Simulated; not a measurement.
# LuSi2Rh2, r2SCAN with spin-orbit coupling: a self-consistent calculation at fixed positions

Program: an electronic-structure code (development build), plane waves with its own PAW datasets. The cell is a known structure type with other elements put in, at an estimated volume. It was generated, and needn't be a real material.

## Input

Lengths are in Å, energies in eV and positions fractional. Keys for the starting density, mixing and convergence are left out.

```yaml
crystal:
  lattice:
    - [0.0, 4.028029, 0.0]
    - [4.028029, 0.0, 0.0]
    - [2.014014, 2.014014, -4.956344]
  atoms:
    - { symbol: Lu, position: [0.0, 0.0, 0.0] }
    - { symbol: Si, position: [0.375, 0.375, 0.25] }
    - { symbol: Si, position: [0.625, 0.625, 0.75] }
    - { symbol: Rh, position: [0.75, 0.25, 0.5], spin: 1, spin_axis: [0.35232, 0.35232, -0.86703] }
    - { symbol: Rh, position: [0.25, 0.75, 0.5], spin: 1, spin_axis: [0.35232, 0.35232, -0.86703] }
kpoints:
  mp_grid: { grid: [5, 5, 4], shift: [0.0, 0.0, 0.5] }
magnetization:
  noncollinear: true
  spin_orbit: true
scf:
  occupations: { method: fermi_dirac }
hamiltonian:
  pseudopotentials: { kind: paw_fr }
  xc: r2scan
basis:
  ecutwfc: 500
```

## Result

- Free energy: -28819.1877 eV per cell, -5763.8375 eV per atom (its zero depends on the PAW datasets)
- Energy extrapolated to zero smearing: -28819.1580 eV per cell
- Valence electrons: 67
- k-points at the start of the run: 30
- Spin: spinor wavefunctions, with every site's spin moment under 0.01 μB

Electrons near each atom are the smooth valence density's integral over a sphere (radii in Å: Lu 1.40, Si 1.40, Rh 1.40). The spheres may overlap, only waves up to 11 Å⁻¹ are summed, and the values aren't ionic charges.

| Atom | Electrons |
|---|---|
| Lu 1 | 22.77 |
| Si 2 | 3.97 |
| Si 3 | 3.97 |
| Rh 4 | 16.68 |
| Rh 5 | 16.68 |

Long-wave Fourier components of the smooth valence density, as its integral over the cell times exp(-iG·r), in electrons:

| h k l | d, Å | Re | Im |
|---|---|---|---|
| 0 0 1 | 4.956 | -7.21 | 0.00 |
| 0 1 0 | 3.732 | 16.7 | 0.00 |
| 1 0 0 | 3.732 | 16.7 | 0.00 |
| 0 1 1 | 3.732 | 16.7 | 0.00 |
| 1 0 1 | 3.732 | 16.7 | 0.00 |
| 1 -1 0 | 2.848 | -2.11 | 0.00 |
| 1 1 1 | 2.848 | -2.11 | 0.00 |
| 0 1 -1 | 2.555 | 16.3 | 0.00 |
| 1 0 -1 | 2.555 | 16.3 | 0.00 |
| 0 1 2 | 2.555 | 16.3 | 0.00 |
| 1 0 2 | 2.555 | 16.3 | 0.00 |
| 0 0 2 | 2.478 | 31.7 | 0.00 |
| 1 1 0 | 2.470 | 32.7 | 0.00 |
| 1 -1 1 | 2.470 | 32.7 | 0.00 |

This state isn't known to be the ground state.
